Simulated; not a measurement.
# Mn2Pr, a composed functional: a self-consistent calculation at fixed positions

Program: an electronic-structure code (development build), plane waves with its own PAW datasets. The cell is a known structure type with other elements put in, at an estimated volume. It was generated, and needn't be a real material.

## Input

Lengths are in Å, energies in eV and positions fractional. Keys for the starting density, mixing and convergence are left out.

```yaml
crystal:
  lattice:
    - [4.57601, 0.0, 0.0]
    - [-2.288005, 3.962944, 0.0]
    - [0.0, 0.0, 3.125987]
  atoms:
    - { symbol: Mn, position: [0.3333, 0.6667, 0.43], spin: 4.5 }
    - { symbol: Mn, position: [0.6667, 0.3333, 0.57], spin: 4.5 }
    - { symbol: Pr, position: [0.0, 0.0, 0.0], spin: 2.0 }
kpoints:
  mp_grid: { grid: [3, 3, 4], shift: [0, 0, 0] }
magnetization:
  spin_polarized: true
scf:
  occupations: { method: fermi_dirac, width: 0.0153 }
hamiltonian:
  pseudopotentials: { kind: paw }
  xc:
    exchange: hjs_pbesol
    correlation: pbesol
    exx: { coeff: 0.174, omega: 0.274 }
basis:
  ecutwfc: 420
```

## Result

The hybrid ran on the mesh above. Its density was then corrected to a 5×5×6 mesh, by adding the change that a PBEsol run showed between the two meshes.

- Free energy: -14607.6779 eV per cell, -4869.2260 eV per atom (its zero depends on the PAW datasets)
- Energy extrapolated to zero smearing: -14607.6772 eV per cell
- Valence electrons: 43
- Spin: collinear
- Total spin moment of the cell: about 4.9 μB

Electrons near each atom are the smooth valence density's integral over a sphere (radii in Å: Mn 1.40, Pr 1.40). The spheres may overlap, only waves up to 11 Å⁻¹ are summed, and the values aren't ionic charges. The spin moments are the program's own, from other spheres that don't overlap.

| Atom | Electrons | Spin moment, μB |
|---|---|---|
| Mn 1 | 14.27 | 3.88 |
| Mn 2 | 14.27 | 3.88 |
| Pr 3 | 10.69 | -2.37 |

Long-wave Fourier components of the smooth valence density, as its integral over the cell times exp(-iG·r), in electrons:

| h k l | d, Å | Re | Im |
|---|---|---|---|
| 1 0 0 | 3.963 | -4.17 | 0.00 |
| 0 1 0 | 3.963 | -4.17 | 0.00 |
| 1 -1 0 | 3.963 | -4.19 | 0.00 |
| 0 0 1 | 3.126 | -13.2 | 0.00 |
| 0 1 1 | 2.454 | 18.7 | 0.00 |
| 0 1 -1 | 2.454 | 5.45 | 0.00 |
| 1 0 1 | 2.454 | 5.45 | 0.00 |
| 1 0 -1 | 2.454 | 18.7 | 0.00 |
| 1 -1 1 | 2.454 | 18.7 | 0.00 |
| 1 -1 -1 | 2.454 | 5.47 | 0.00 |
| 1 1 0 | 2.288 | 20.3 | 0.00 |
| 2 -1 0 | 2.288 | 20.3 | 0.00 |
| 1 -2 0 | 2.288 | 20.3 | 0.00 |
| 2 0 0 | 1.982 | -5.05 | 0.00 |

This state isn't known to be the ground state. An open f shell has many self-consistent states, and a run often ends in a higher one.
